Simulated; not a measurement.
# EuCl2O4H4, PBE: a self-consistent calculation at fixed positions

Program: an electronic-structure code (development build), plane waves with its own PAW datasets. The cell is a crystal's, with a point defect. It was generated, and needn't be a real material.

## Input

Lengths are in Å, energies in eV and positions fractional. Keys for the starting density, mixing and convergence are left out.

```yaml
crystal:
  lattice:
    - [6.207728, 0.023556, -0.072764]
    - [0.014462, 3.841594, 0.020406]
    - [-2.621606, 0.023997, 6.280742]
  atoms:
    - { symbol: Eu, position: [0.697733, 0.746896, 0.877304], spin: 7.0 }
    - { symbol: Cl, position: [0.235604, 0.774781, 0.431558] }
    - { symbol: Cl, position: [0.748581, 0.26468, 0.54983] }
    - { symbol: O, position: [0.105825, 0.734883, 0.937078] }
    - { symbol: O, position: [0.902078, 0.246085, 0.086697] }
    - { symbol: O, position: [0.572707, 0.739927, 0.169621] }
    - { symbol: O, position: [0.441554, 0.251829, 0.838761] }
    - { symbol: H, position: [0.059973, 0.749063, 0.770238] }
    - { symbol: H, position: [0.949422, 0.244252, 0.258067] }
    - { symbol: H, position: [0.682819, 0.761956, 0.296309] }
    - { symbol: H, position: [0.310426, 0.265607, 0.687721] }
kpoints:
  mp_grid: { grid: [3, 5, 3], shift: [0.5, 0.0, 0.0] }
magnetization:
  spin_polarized: true
scf:
  occupations: { method: fermi_dirac }
  lower_state_search: "off"
hamiltonian:
  pseudopotentials: { kind: paw }
  xc: pbe
basis:
  ecutwfc: 420
```

## Result

- Free energy: -13257.2437 eV per cell, -1205.2040 eV per atom (its zero depends on the PAW datasets)
- Energy extrapolated to zero smearing: -13257.1143 eV per cell
- Valence electrons: 59
- k-points at the start of the run: 23
- Spin: collinear
- Total spin moment of the cell: about 3.0 μB

Electrons near each atom are the smooth valence density's integral over a sphere (radii in Å: Eu 1.40, Cl 1.28, O 0.95, H 0.66). The spheres may overlap, only waves up to 11 Å⁻¹ are summed, and the values aren't ionic charges. The spin moments are the program's own, from other spheres that don't overlap.

| Atom | Electrons | Spin moment, μB |
|---|---|---|
| Eu 1 | 14.63 | 6.01 |
| Cl 2 | 6.03 | -0.35 |
| Cl 3 | 6.12 | -0.22 |
| O 4 | 5.49 | -0.33 |
| O 5 | 5.60 | -0.23 |
| O 6 | 5.69 | -0.20 |
| O 7 | 5.66 | -0.17 |
| H 8 | 0.86 | 0.01 |
| H 9 | 0.78 | 0.00 |
| H 10 | 1.36 | 0.00 |
| H 11 | 0.91 | 0.00 |

Long-wave Fourier components of the smooth valence density, as its integral over the cell times exp(-iG·r), in electrons:

| h k l | d, Å | Re | Im |
|---|---|---|---|
| 0 0 1 | 6.249 | 14.5 | 8.32 |
| 1 0 0 | 5.700 | -4.53 | 13.2 |
| 1 0 -1 | 5.412 | 3.93 | 12.6 |
| 0 1 0 | 3.841 | -0.67 | 11.3 |
| 1 0 1 | 3.567 | -3.29 | 3.76 |
| 1 0 -2 | 3.357 | 5.38 | 3.87 |
| 0 1 1 | 3.288 | -1.35 | 7.13 |
| 0 1 -1 | 3.257 | -0.31 | 8.32 |
| 1 1 0 | 3.202 | -0.68 | -3.67 |
| 1 -1 0 | 3.169 | 1.12 | 2.04 |
| 1 1 -1 | 3.134 | -0.68 | 5.86 |
| 1 -1 -1 | 3.131 | 0.88 | -3.32 |
| 0 0 2 | 3.125 | 4.75 | 9.97 |
| 2 0 -1 | 3.097 | 4.71 | 0.83 |

This state isn't known to be the ground state.
